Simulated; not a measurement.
# Co2Cu4O6, r2SCAN: a self-consistent calculation at fixed positions

Program: an electronic-structure code (development build), plane waves with its own PAW datasets. The cell matches entry 2002500 of the Crystallography Open Database, at 1.000 times its volume per atom.

## Input

Lengths are in Å, energies in eV and positions fractional. Keys for the starting density, mixing and convergence are left out.

```yaml
crystal:
  lattice:
    - [9.40912738, 0.0, 0.0]
    - [0.0, 3.9803654, 0.0]
    - [0.0, 0.0, 3.19821325]
  atoms:
    - { symbol: Co, position: [0.25, 0.25, 0.3432] }
    - { symbol: Co, position: [0.75, 0.75, 0.6568] }
    - { symbol: Cu, position: [0.0843, 0.75, 0.8067] }
    - { symbol: Cu, position: [0.4157, 0.75, 0.8067] }
    - { symbol: Cu, position: [0.5843, 0.25, 0.1933] }
    - { symbol: Cu, position: [0.9157, 0.25, 0.1933] }
    - { symbol: O, position: [0.25, 0.75, 0.437] }
    - { symbol: O, position: [0.75, 0.25, 0.563] }
    - { symbol: O, position: [0.09, 0.25, 0.866] }
    - { symbol: O, position: [0.41, 0.25, 0.866] }
    - { symbol: O, position: [0.59, 0.75, 0.134] }
    - { symbol: O, position: [0.91, 0.75, 0.134] }
kpoints:
  mp_grid: { grid: [2, 5, 6], shift: [0.5, 0.5, 0.5] }
magnetization:
  spin_polarized: false
scf:
  occupations: { method: fermi_dirac }
  lower_state_search: "off"
hamiltonian:
  pseudopotentials: { kind: paw }
  xc: r2scan
basis:
  ecutwfc: 500
```

## Result

- Free energy: -40191.4771 eV per cell, -3349.2898 eV per atom (its zero depends on the PAW datasets)
- Energy extrapolated to zero smearing: -40191.3270 eV per cell
- Valence electrons: 146
- k-points at the start of the run: 9
- Spin: not polarised

Electrons near each atom are the smooth valence density's integral over a sphere (radii in Å: Co 1.39, Cu 1.40, O 0.95). The spheres may overlap, only waves up to 11 Å⁻¹ are summed, and the values aren't ionic charges.

| Atom | Electrons |
|---|---|
| Co 1 | 16.54 |
| Co 2 | 16.54 |
| Cu 3 | 18.97 |
| Cu 4 | 18.97 |
| Cu 5 | 18.97 |
| Cu 6 | 18.97 |
| O 7 | 5.72 |
| O 8 | 5.72 |
| O 9 | 5.68 |
| O 10 | 5.68 |
| O 11 | 5.68 |
| O 12 | 5.68 |

Long-wave Fourier components of the smooth valence density, as its integral over the cell times exp(-iG·r), in electrons:

| h k l | d, Å | Re | Im |
|---|---|---|---|
| 2 0 0 | 4.705 | 1.80 | 0.00 |
| 1 1 0 | 3.666 | 3.77 | 0.00 |
| 1 -1 0 | 3.666 | -3.77 | 0.00 |
| 0 0 1 | 3.198 | 10.3 | 0.00 |
| 1 0 1 | 3.028 | 10.3 | 0.00 |
| 1 0 -1 | 3.028 | -10.3 | 0.00 |
| 2 0 1 | 2.645 | 34.2 | 0.00 |
| 2 0 -1 | 2.645 | 34.2 | 0.00 |
| 0 1 1 | 2.493 | -53.9 | 0.00 |
| 0 1 -1 | 2.493 | 53.9 | 0.00 |
| 3 1 0 | 2.463 | 52.2 | 0.00 |
| 3 -1 0 | 2.463 | -52.2 | 0.00 |
| 1 1 1 | 2.410 | 9.12 | 0.00 |
| 1 1 -1 | 2.410 | 9.12 | 0.00 |

This state isn't known to be the ground state.
